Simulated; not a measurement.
# MnTlO2, a composed functional: a self-consistent calculation at fixed positions

Program: an electronic-structure code (development build), plane waves with its own PAW datasets. The cell is a known structure type with other elements put in, then strained and with its atoms displaced. It was generated, and needn't be a real material.

## Input

Lengths are in Å, energies in eV and positions fractional. Keys for the starting density, mixing and convergence are left out.

```yaml
crystal:
  lattice:
    - [1.7722, 3.1672, 0.018631]
    - [-1.911303, 3.247511, 0.015681]
    - [0.050957, -2.107421, 5.795584]
  atoms:
    - { symbol: Mn, position: [0.01661, 0.971186, 0.035892], spin: 4.5 }
    - { symbol: Tl, position: [0.527295, 0.513452, 0.473414], spin: 0.0 }
    - { symbol: O, position: [0.174285, 0.0205, 0.315061], spin: 0.0 }
    - { symbol: O, position: [0.864867, 0.922451, 0.624779], spin: 0.0 }
kpoints:
  mp_grid: { grid: [4, 3, 2], shift: [0, 0, 0] }
magnetization:
  spin_polarized: true
scf:
  occupations: { method: fermi_dirac }
hamiltonian:
  pseudopotentials: { kind: paw }
  xc: { preset: r2scan0, exx: 0.114 }
basis:
  ecutwfc: 500
```

## Result

The hybrid ran on the mesh above. Its free energy and density were then corrected to a 6×6×3 mesh, by adding the change that an r2SCAN run showed between the two meshes.

- Free energy: -16493.8224 eV per cell, -4123.4556 eV per atom (its zero depends on the PAW datasets)
- Valence electrons: 40
- k-points at the start of the run: 14
- Spin: collinear
- Total spin moment of the cell: about 4.3 μB

Electrons near each atom are the smooth valence density's integral over a sphere (radii in Å: Mn 1.40, Tl 1.40, O 0.95). The spheres may overlap, only waves up to 11 Å⁻¹ are summed, and the values aren't ionic charges. The spin moments are the program's own, from other spheres that don't overlap.

| Atom | Electrons | Spin moment, μB |
|---|---|---|
| Mn 1 | 14.80 | 3.16 |
| Tl 2 | 11.29 | 0.00 |
| O 3 | 5.90 | 0.00 |
| O 4 | 5.58 | -0.03 |

Long-wave Fourier components of the smooth valence density, as its integral over the cell times exp(-iG·r), in electrons:

| h k l | d, Å | Re | Im |
|---|---|---|---|
| 0 0 1 | 5.807 | -3.81 | -5.90 |
| 0 1 0 | 3.200 | 12.0 | 4.07 |
| 1 1 -1 | 3.146 | 9.31 | 5.34 |
| 1 0 0 | 3.088 | 8.53 | -0.56 |
| 0 1 -1 | 3.044 | 13.7 | 2.37 |
| 1 1 0 | 3.018 | 19.6 | -0.78 |
| 1 0 -1 | 2.942 | 19.5 | -2.04 |
| 0 0 2 | 2.903 | 12.3 | -3.48 |
| 0 1 1 | 2.611 | 9.34 | -2.28 |
| 1 1 -2 | 2.568 | 5.28 | 4.06 |
| 1 0 1 | 2.552 | 6.57 | -3.61 |
| 0 1 -2 | 2.374 | -2.36 | 8.24 |
| 1 1 1 | 2.371 | -3.32 | -2.58 |
| 1 0 -2 | 2.322 | -2.46 | 8.79 |

This state isn't known to be the ground state.
